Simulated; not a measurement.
# Ca2Mn2O4, r2SCAN +U: a self-consistent calculation at fixed positions

Program: an electronic-structure code (development build), plane waves with its own PAW datasets. The cell is a known structure type with other elements put in, at an estimated volume. It was generated, and needn't be a real material.

## Input

Lengths are in Å, energies in eV and positions fractional. Keys for the starting density, mixing and convergence are left out.

```yaml
crystal:
  lattice:
    - [7.86843, 0.0, 0.0]
    - [0.0, 3.934215, 0.0]
    - [0.0, 0.0, 3.241664]
  atoms:
    - { symbol: Ca, position: [0.25, 0.5, 0.5] }
    - { symbol: Ca, position: [0.75, 0.5, 0.5] }
    - { symbol: Mn, position: [0.0, 0.0, 0.0] }
    - { symbol: Mn, position: [0.5, 0.0, 0.0] }
    - { symbol: O, position: [0.0, 0.5, 0.0] }
    - { symbol: O, position: [0.5, 0.5, 0.0] }
    - { symbol: O, position: [0.25, 0.0, 0.0] }
    - { symbol: O, position: [0.75, 0.0, 0.0] }
kpoints:
  mp_grid: { grid: [3, 5, 6], shift: [0.0, 0.0, 0.5] }
magnetization:
  spin_polarized: true
  magnetic_field: -191.9
scf:
  occupations: { method: fermi_dirac }
hamiltonian:
  pseudopotentials: { kind: paw }
  xc: r2scan
  hubbard:
    projectors: all-electron-ortho-atomic
    sites: [{ species: Mn, l: d, u_eff: 1.03 }]
basis:
  ecutwfc: 500
```

## Result

- Free energy: -13734.4253 eV per cell, -1716.8032 eV per atom (its zero depends on the PAW datasets)
- Energy extrapolated to zero smearing: -13734.3980 eV per cell
- Valence electrons: 74
- k-points at the start of the run: 18
- Spin: collinear
- Total spin moment of the cell: about -7.6 μB

Electrons near each atom are the smooth valence density's integral over a sphere (radii in Å: Ca 1.40, Mn 1.40, O 0.95). The spheres may overlap, only waves up to 11 Å⁻¹ are summed, and the values aren't ionic charges. The spin moments are the program's own, from other spheres that don't overlap.

| Atom | Electrons | Spin moment, μB |
|---|---|---|
| Ca 1 | 8.48 | 0.00 |
| Ca 2 | 8.48 | 0.00 |
| Mn 3 | 14.85 | -3.29 |
| Mn 4 | 14.85 | -3.29 |
| O 5 | 5.74 | -0.02 |
| O 6 | 5.74 | -0.02 |
| O 7 | 5.74 | -0.02 |
| O 8 | 5.74 | -0.02 |

Long-wave Fourier components of the smooth valence density, as its integral over the cell times exp(-iG·r), in electrons:

| h k l | d, Å | Re | Im |
|---|---|---|---|
| 0 1 0 | 3.934 | 9.96 | 0.00 |
| 2 0 0 | 3.934 | 9.96 | 0.00 |
| 0 0 1 | 3.242 | 28.5 | 0.00 |
| 2 1 0 | 2.782 | 13.0 | 0.00 |
| 2 -1 0 | 2.782 | 13.0 | 0.00 |
| 0 1 1 | 2.502 | 27.6 | 0.00 |
| 0 1 -1 | 2.502 | 27.6 | 0.00 |
| 2 0 1 | 2.502 | 27.6 | 0.00 |
| 2 0 -1 | 2.502 | 27.6 | 0.00 |
| 2 1 1 | 2.111 | -4.95 | 0.00 |
| 2 1 -1 | 2.111 | -4.95 | 0.00 |
| 2 -1 1 | 2.111 | -4.95 | 0.00 |
| 2 -1 -1 | 2.111 | -4.95 | 0.00 |
| 0 2 0 | 1.967 | 33.9 | 0.00 |

This state isn't known to be the ground state.
